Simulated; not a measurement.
# YbCuGa3, PBE: a self-consistent calculation at fixed positions

Program: an electronic-structure code (development build), plane waves with its own PAW datasets. The cell is a known structure type with other elements put in, then strained and with its atoms displaced. It was generated, and needn't be a real material.

## Input

Lengths are in Å, energies in eV and positions fractional. Keys for the starting density, mixing and convergence are left out.

```yaml
crystal:
  lattice:
    - [-0.006516, 4.106816, 0.009684]
    - [4.090205, -0.006516, 0.024615]
    - [2.011611, 2.038256, -5.04912]
  atoms:
    - { symbol: Yb, position: [0.084061, 0.169582, 0.7099] }
    - { symbol: Cu, position: [0.564532, 0.501926, 0.925683] }
    - { symbol: Ga, position: [0.883209, 0.390449, 0.187098] }
    - { symbol: Ga, position: [0.360562, 0.927973, 0.275673] }
    - { symbol: Ga, position: [0.763994, 0.782957, 0.47956] }
kpoints:
  mp_grid: { grid: [5, 5, 4], shift: [0.0, 0.0, 0.0] }
magnetization:
  spin_polarized: false
scf:
  occupations: { method: gaussian, width: 0.2295 }
  lower_state_search: "off"
hamiltonian:
  pseudopotentials: { kind: paw }
  xc: pbe
basis:
  ecutwfc: 420
```

## Result

- Free energy: -31769.8110 eV per cell, -6353.9622 eV per atom (its zero depends on the PAW datasets)
- Energy extrapolated to zero smearing: -31769.7671 eV per cell
- Valence electrons: 82
- k-points at the start of the run: 51
- Spin: not polarised

Electrons near each atom are the smooth valence density's integral over a sphere (radii in Å: Yb 1.40, Cu 1.40, Ga 1.40). The spheres may overlap, only waves up to 11 Å⁻¹ are summed, and the values aren't ionic charges.

| Atom | Electrons |
|---|---|
| Yb 1 | 22.09 |
| Cu 2 | 18.86 |
| Ga 3 | 12.32 |
| Ga 4 | 12.39 |
| Ga 5 | 12.58 |

Long-wave Fourier components of the smooth valence density, as its integral over the cell times exp(-iG·r), in electrons:

| h k l | d, Å | Re | Im |
|---|---|---|---|
| 0 0 1 | 5.066 | 1.58 | 4.77 |
| 1 0 0 | 3.812 | 3.31 | 6.16 |
| 0 1 0 | 3.808 | -3.64 | -8.04 |
| 1 0 1 | 3.800 | -7.98 | 10.0 |
| 0 1 1 | 3.777 | -7.77 | -9.48 |
| 1 -1 0 | 2.903 | 18.8 | -0.31 |
| 1 1 1 | 2.893 | 21.8 | 4.20 |
| 0 1 -1 | 2.620 | -31.8 | -6.63 |
| 1 0 -1 | 2.615 | -16.6 | -4.80 |
| 1 0 2 | 2.603 | -21.3 | -2.17 |
| 0 1 2 | 2.589 | -28.7 | 12.7 |
| 0 0 2 | 2.533 | -10.5 | 2.52 |
| 1 1 0 | 2.525 | 0.80 | -33.7 |
| 1 -1 1 | 2.524 | -10.7 | 24.5 |

This state isn't known to be the ground state.
